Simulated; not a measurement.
# Mg2V4O8, a composed functional: a self-consistent calculation at fixed positions

Program: an electronic-structure code (development build), plane waves with its own PAW datasets. The cell matches entry 9012338 of the Crystallography Open Database, at 1.020 times its volume per atom.

## Input

Lengths are in Å, energies in eV and positions fractional. Keys for the starting density, mixing and convergence are left out.

```yaml
crystal:
  lattice:
    - [0.0, 4.23727827, 4.23727827]
    - [4.23727827, 0.0, 4.23727827]
    - [4.23727827, 4.23727827, 0.0]
  atoms:
    - { symbol: Mg, position: [0.0, 0.0, 0.0] }
    - { symbol: Mg, position: [0.25, 0.25, 0.25] }
    - { symbol: V, position: [0.625, 0.625, 0.625] }
    - { symbol: V, position: [0.125, 0.625, 0.625] }
    - { symbol: V, position: [0.625, 0.625, 0.125] }
    - { symbol: V, position: [0.625, 0.125, 0.625] }
    - { symbol: O, position: [0.384, 0.384, 0.384] }
    - { symbol: O, position: [0.402, 0.866, 0.866] }
    - { symbol: O, position: [0.384, 0.384, 0.848] }
    - { symbol: O, position: [0.866, 0.402, 0.866] }
    - { symbol: O, position: [0.848, 0.384, 0.384] }
    - { symbol: O, position: [0.866, 0.866, 0.866] }
    - { symbol: O, position: [0.384, 0.848, 0.384] }
    - { symbol: O, position: [0.866, 0.866, 0.402] }
kpoints:
  mp_grid: { grid: [4, 4, 4], shift: [0.0, 0.0, 0.0] }
magnetization:
  spin_polarized: false
scf:
  occupations: { method: fermi_dirac }
  lower_state_search: "off"
hamiltonian:
  pseudopotentials: { kind: paw }
  xc: { exchange: { b88: 0.11, rpbe: 0.89 }, correlation: pbe }
basis:
  ecutwfc: 420
```

## Result

- Free energy: -20086.0925 eV per cell, -1434.7209 eV per atom (its zero depends on the PAW datasets)
- Energy extrapolated to zero smearing: -20085.8587 eV per cell
- Valence electrons: 120
- k-points at the start of the run: 8
- Spin: not polarised

Electrons near each atom are the smooth valence density's integral over a sphere (radii in Å: Mg 1.40, V 1.40, O 0.95). The spheres may overlap, only waves up to 11 Å⁻¹ are summed, and the values aren't ionic charges.

| Atom | Electrons |
|---|---|
| Mg 1 | 9.79 |
| Mg 2 | 9.79 |
| V 3 | 12.69 |
| V 4 | 12.69 |
| V 5 | 12.69 |
| V 6 | 12.69 |
| O 7 | 5.75 |
| O 8 | 5.75 |
| O 9 | 5.75 |
| O 10 | 5.75 |
| O 11 | 5.75 |
| O 12 | 5.75 |
| O 13 | 5.75 |
| O 14 | 5.75 |

Long-wave Fourier components of the smooth valence density, as its integral over the cell times exp(-iG·r), in electrons:

| h k l | d, Å | Re | Im |
|---|---|---|---|
| 0 0 1 | 4.893 | -9.21 | 9.21 |
| 0 1 0 | 4.893 | -9.21 | 9.21 |
| 1 0 0 | 4.893 | -9.21 | 9.21 |
| 1 1 1 | 4.893 | -9.21 | -9.21 |
| 0 1 -1 | 2.996 | 14.6 | 0.00 |
| 1 0 -1 | 2.996 | 14.6 | 0.00 |
| 1 1 2 | 2.996 | 14.6 | 0.00 |
| 1 2 1 | 2.996 | 14.6 | 0.00 |
| 1 -1 0 | 2.996 | 14.6 | 0.00 |
| 2 1 1 | 2.996 | 14.6 | 0.00 |
| 0 1 2 | 2.555 | 16.4 | 16.4 |
| 0 2 1 | 2.555 | 16.4 | 16.4 |
| 1 0 2 | 2.555 | 16.4 | 16.4 |
| 1 1 -1 | 2.555 | 16.4 | -16.4 |

This state isn't known to be the ground state.
